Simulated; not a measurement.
# Ba2CaTeO6, B3LYP: a self-consistent calculation at fixed positions

Program: an electronic-structure code (development build), plane waves with its own PAW datasets. The cell is strained, with displaced atoms. It was generated, and needn't be a real material.

## Input

Lengths are in Å, energies in eV and positions fractional. Keys for the starting density, mixing and convergence are left out.

```yaml
crystal:
  lattice:
    - [-0.019882, 4.057551, 4.071143]
    - [4.104169, -0.064943, 4.116204]
    - [4.05121, 4.049653, -0.011984]
  atoms:
    - { symbol: Ba, position: [0.2517, 0.262473, 0.250949] }
    - { symbol: Ba, position: [0.752783, 0.73535, 0.768944] }
    - { symbol: Ca, position: [0.002776, 0.002103, 0.974834] }
    - { symbol: Te, position: [0.498495, 0.499287, 0.503878] }
    - { symbol: O, position: [0.718684, 0.267324, 0.268786] }
    - { symbol: O, position: [0.280685, 0.716773, 0.259575] }
    - { symbol: O, position: [0.28036, 0.741019, 0.7314] }
    - { symbol: O, position: [0.713568, 0.271961, 0.726437] }
    - { symbol: O, position: [0.261595, 0.284858, 0.734083] }
    - { symbol: O, position: [0.72488, 0.736034, 0.269011] }
kpoints:
  mp_grid: { grid: [2, 2, 2], shift: [0, 0, 0] }
magnetization:
  spin_polarized: false
scf:
  occupations: { method: fermi_dirac }
hamiltonian:
  pseudopotentials: { kind: paw }
  xc: b3lyp
basis:
  ecutwfc: 420
```

## Result

The hybrid ran on the mesh above. Its free energy and density were then corrected to a 4×4×4 mesh, by adding the change that a BLYP run showed between the two meshes.

- Free energy: -24173.4411 eV per cell, -2417.3441 eV per atom (its zero depends on the PAW datasets)
- Valence electrons: 82
- k-points at the start of the run: 8
- Spin: not polarised

Electrons near each atom are the smooth valence density's integral over a sphere (radii in Å: Ba 1.40, Ca 1.40, Te 1.40, O 0.95). The spheres may overlap, only waves up to 11 Å⁻¹ are summed, and the values aren't ionic charges.

| Atom | Electrons |
|---|---|
| Ba 1 | 7.40 |
| Ba 2 | 7.40 |
| Ca 3 | 8.94 |
| Te 4 | 15.95 |
| O 5 | 5.82 |
| O 6 | 5.83 |
| O 7 | 5.85 |
| O 8 | 5.92 |
| O 9 | 5.87 |
| O 10 | 5.83 |

Long-wave Fourier components of the smooth valence density, as its integral over the cell times exp(-iG·r), in electrons:

| h k l | d, Å | Re | Im |
|---|---|---|---|
| 0 1 0 | 4.787 | -10.1 | -0.08 |
| 1 0 0 | 4.717 | -10.2 | -0.35 |
| 0 0 1 | 4.705 | -7.58 | 1.34 |
| 1 1 1 | 4.686 | -7.64 | 0.92 |
| 1 1 0 | 4.099 | 18.5 | 0.58 |
| 0 1 1 | 4.087 | 18.2 | 1.70 |
| 1 0 1 | 4.085 | 18.6 | 1.38 |
| 1 -1 0 | 2.915 | 12.8 | 0.75 |
| 0 1 -1 | 2.914 | 12.4 | 0.09 |
| 1 2 1 | 2.906 | 12.2 | 2.67 |
| 1 0 -1 | 2.883 | 12.2 | -1.08 |
| 2 1 1 | 2.874 | 12.4 | -1.17 |
| 1 1 2 | 2.864 | 11.7 | -0.97 |
| 1 2 0 | 2.489 | 0.17 | -0.77 |

This state isn't known to be the ground state.
